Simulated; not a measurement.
# Sr6O2Mn2, r2SCAN: a self-consistent calculation at fixed positions

Program: an electronic-structure code (development build), plane waves with its own PAW datasets. The cell is a known structure type with other elements put in, at an estimated volume. It was generated, and needn't be a real material.

## Input

Lengths are in Å, energies in eV and positions fractional. Keys for the starting density, mixing and convergence are left out.

```yaml
crystal:
  lattice:
    - [4.93497338, 4.93497338, 0.0]
    - [4.93497338, -4.93497338, 0.0]
    - [0.0, 0.0, 4.93497338]
  atoms:
    - { symbol: Sr, position: [0.25, 0.75, 0.5], spin: 0.0 }
    - { symbol: Sr, position: [0.75, 0.25, 0.5], spin: 0.0 }
    - { symbol: Sr, position: [0.25, 0.25, 0.5], spin: 0.0 }
    - { symbol: Sr, position: [0.75, 0.75, 0.5], spin: 0.0 }
    - { symbol: Sr, position: [0.0, 0.5, 0.0], spin: 0.0 }
    - { symbol: Sr, position: [0.5, 0.0, 0.0], spin: 0.0 }
    - { symbol: O, position: [0.0, 0.5, 0.5], spin: 0.0 }
    - { symbol: O, position: [0.5, 0.0, 0.5], spin: 0.0 }
    - { symbol: Mn, position: [0.0, 0.0, 0.0], spin: 4.5 }
    - { symbol: Mn, position: [0.5, 0.5, 0.0], spin: 4.5 }
kpoints:
  mp_grid: { grid: [3, 3, 4], shift: [0.5, 0.5, 0.5] }
magnetization:
  spin_polarized: true
scf:
  occupations: { method: cold, width: 0.0164 }
hamiltonian:
  pseudopotentials: { kind: paw }
  xc: r2scan
basis:
  ecutwfc: 500
```

## Result

- Free energy: -30279.4780 eV per cell, -3027.9478 eV per atom (its zero depends on the PAW datasets)
- Energy extrapolated to zero smearing: -30279.4778 eV per cell
- Valence electrons: 102
- k-points at the start of the run: 18 (the crystal's symmetry wasn't imposed)
- Spin: collinear
- Total spin moment of the cell: about 10.0 μB

Electrons near each atom are the smooth valence density's integral over a sphere (radii in Å: Sr 1.40, O 0.95, Mn 1.40). The spheres may overlap, only waves up to 11 Å⁻¹ are summed, and the values aren't ionic charges. The spin moments are the program's own, from other spheres that don't overlap.

| Atom | Electrons | Spin moment, μB |
|---|---|---|
| Sr 1 | 8.16 | 0.01 |
| Sr 2 | 8.16 | 0.01 |
| Sr 3 | 8.16 | 0.01 |
| Sr 4 | 8.16 | 0.01 |
| Sr 5 | 8.16 | 0.00 |
| Sr 6 | 8.16 | 0.00 |
| O 7 | 5.74 | 0.01 |
| O 8 | 5.74 | 0.01 |
| Mn 9 | 13.85 | 4.71 |
| Mn 10 | 13.85 | 4.92 |

Long-wave Fourier components of the smooth valence density, as its integral over the cell times exp(-iG·r), in electrons:

| h k l | d, Å | Re | Im |
|---|---|---|---|
| 0 0 1 | 4.935 | 0.55 | 0.00 |
| 1 1 0 | 4.935 | 0.58 | 0.00 |
| 1 -1 0 | 4.935 | 0.58 | 0.00 |
| 0 2 0 | 3.490 | 21.4 | 0.00 |
| 1 1 1 | 3.490 | 21.4 | 0.00 |
| 1 1 -1 | 3.490 | 21.4 | 0.00 |
| 1 -1 1 | 3.490 | 21.4 | 0.00 |
| 1 -1 -1 | 3.490 | 21.4 | 0.00 |
| 2 0 0 | 3.490 | 21.4 | 0.00 |
| 1 2 0 | 3.121 | 0.03 | 0.00 |
| 1 -2 0 | 3.121 | 0.03 | 0.00 |
| 2 1 0 | 3.121 | 0.03 | 0.00 |
| 2 -1 0 | 3.121 | 0.03 | 0.00 |
| 0 2 1 | 2.849 | 36.7 | 0.00 |

This state isn't known to be the ground state.
